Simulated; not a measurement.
# I2Au2Na2, revPBE: a self-consistent calculation at fixed positions

Program: an electronic-structure code (development build), plane waves with its own PAW datasets. The cell is a known structure type with other elements put in, then strained and with its atoms displaced. It was generated, and needn't be a real material.

## Input

Lengths are in Å, energies in eV and positions fractional. Keys for the starting density, mixing and convergence are left out.

```yaml
crystal:
  lattice:
    - [4.862096, -0.002427, 0.006532]
    - [-2.43315, 4.238456, 0.002059]
    - [0.012134, 0.011422, 9.071663]
  atoms:
    - { symbol: I, position: [0.297517, 0.670902, 0.743899] }
    - { symbol: I, position: [0.74731, 0.350648, 0.284723] }
    - { symbol: Au, position: [0.391822, 0.694308, 0.265188] }
    - { symbol: Au, position: [0.745801, 0.364817, 0.729631] }
    - { symbol: Na, position: [0.013804, 0.059714, 0.00117] }
    - { symbol: Na, position: [0.051608, 0.01331, 0.468465] }
kpoints:
  mp_grid: { grid: [4, 4, 2], shift: [0.0, 0.0, 0.0] }
magnetization:
  spin_polarized: false
scf:
  occupations: { method: fermi_dirac }
  lower_state_search: "off"
hamiltonian:
  pseudopotentials: { kind: paw }
  xc: revpbe
basis:
  ecutwfc: 420
```

## Result

- Free energy: -44334.8026 eV per cell, -7389.1338 eV per atom (its zero depends on the PAW datasets)
- Energy extrapolated to zero smearing: -44334.7662 eV per cell
- Valence electrons: 90
- k-points at the start of the run: 20
- Spin: not polarised

Electrons near each atom are the smooth valence density's integral over a sphere (radii in Å: I 1.40, Au 1.40, Na 1.40). The spheres may overlap, only waves up to 11 Å⁻¹ are summed, and the values aren't ionic charges.

| Atom | Electrons |
|---|---|
| I 1 | 15.25 |
| I 2 | 15.11 |
| Au 3 | 17.85 |
| Au 4 | 17.99 |
| Na 5 | 8.10 |
| Na 6 | 8.17 |

Long-wave Fourier components of the smooth valence density, as its integral over the cell times exp(-iG·r), in electrons:

| h k l | d, Å | Re | Im |
|---|---|---|---|
| 0 0 1 | 9.072 | -7.93 | -1.48 |
| 0 0 2 | 4.536 | -40.5 | 6.45 |
| 0 1 0 | 4.237 | -14.2 | 0.40 |
| 1 -1 0 | 4.219 | -20.4 | 5.72 |
| 1 0 0 | 4.215 | -1.45 | 3.03 |
| 0 1 1 | 3.843 | 6.37 | -4.91 |
| 0 1 -1 | 3.835 | -0.29 | 4.39 |
| 1 0 1 | 3.828 | 1.88 | 4.26 |
| 1 -1 1 | 3.827 | 10.8 | -1.23 |
| 1 -1 -1 | 3.824 | -2.44 | 11.1 |
| 1 0 -1 | 3.818 | 1.55 | -7.22 |
| 0 1 2 | 3.100 | 34.6 | -5.32 |
| 1 0 2 | 3.093 | 25.4 | -5.44 |
| 0 1 -2 | 3.092 | 34.6 | -8.37 |

This state isn't known to be the ground state.
